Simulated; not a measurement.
# Ca3CoO, a composed functional: a self-consistent calculation at fixed positions

Program: an electronic-structure code (development build), plane waves with its own PAW datasets. The cell is a known structure type with other elements put in, at an estimated volume. It was generated, and needn't be a real material.

## Input

Lengths are in Å, energies in eV and positions fractional. Keys for the starting density, mixing and convergence are left out.

```yaml
crystal:
  lattice:
    - [4.58602106, 0.0, 0.0]
    - [0.0, 4.58602106, 0.0]
    - [0.0, 0.0, 4.58602106]
  atoms:
    - { symbol: Ca, position: [0.0, 0.5, 0.5] }
    - { symbol: Ca, position: [0.5, 0.0, 0.5] }
    - { symbol: Ca, position: [0.5, 0.5, 0.0] }
    - { symbol: Co, position: [0.0, 0.0, 0.0] }
    - { symbol: O, position: [0.5, 0.5, 0.5] }
kpoints:
  mp_grid: { grid: [4, 4, 4], shift: [0.5, 0.5, 0.5] }
magnetization:
  spin_polarized: false
scf:
  occupations: { method: fermi_dirac }
  lower_state_search: "off"
hamiltonian:
  pseudopotentials: { kind: paw }
  xc:
    exchange: { pbe: { weight: 1.0, kappa: 0.644, mu: 0.1772 } }
    correlation: { pbe: { weight: 1.0, beta: 0.0702 } }
basis:
  ecutwfc: 420
```

## Result

- Free energy: -11083.7678 eV per cell, -2216.7536 eV per atom (its zero depends on the PAW datasets)
- Energy extrapolated to zero smearing: -11083.6810 eV per cell
- Valence electrons: 53
- k-points at the start of the run: 4
- Spin: not polarised

Electrons near each atom are the smooth valence density's integral over a sphere (radii in Å: Ca 1.40, Co 1.39, O 0.95). The spheres may overlap, only waves up to 11 Å⁻¹ are summed, and the values aren't ionic charges.

| Atom | Electrons |
|---|---|
| Ca 1 | 8.67 |
| Ca 2 | 8.67 |
| Ca 3 | 8.67 |
| Co 4 | 16.20 |
| O 5 | 5.73 |

Long-wave Fourier components of the smooth valence density, as its integral over the cell times exp(-iG·r), in electrons:

| h k l | d, Å | Re | Im |
|---|---|---|---|
| 0 0 1 | 4.586 | 2.09 | 0.00 |
| 0 1 0 | 4.586 | 2.09 | 0.00 |
| 1 0 0 | 4.586 | 2.09 | 0.00 |
| 0 1 1 | 3.243 | 11.9 | 0.00 |
| 0 1 -1 | 3.243 | 11.9 | 0.00 |
| 1 0 1 | 3.243 | 11.9 | 0.00 |
| 1 0 -1 | 3.243 | 11.9 | 0.00 |
| 1 1 0 | 3.243 | 11.9 | 0.00 |
| 1 -1 0 | 3.243 | 11.9 | 0.00 |
| 1 1 1 | 2.648 | 22.6 | 0.00 |
| 1 1 -1 | 2.648 | 22.6 | 0.00 |
| 1 -1 1 | 2.648 | 22.6 | 0.00 |
| 1 -1 -1 | 2.648 | 22.6 | 0.00 |
| 0 0 2 | 2.293 | 27.3 | 0.00 |

This state isn't known to be the ground state.
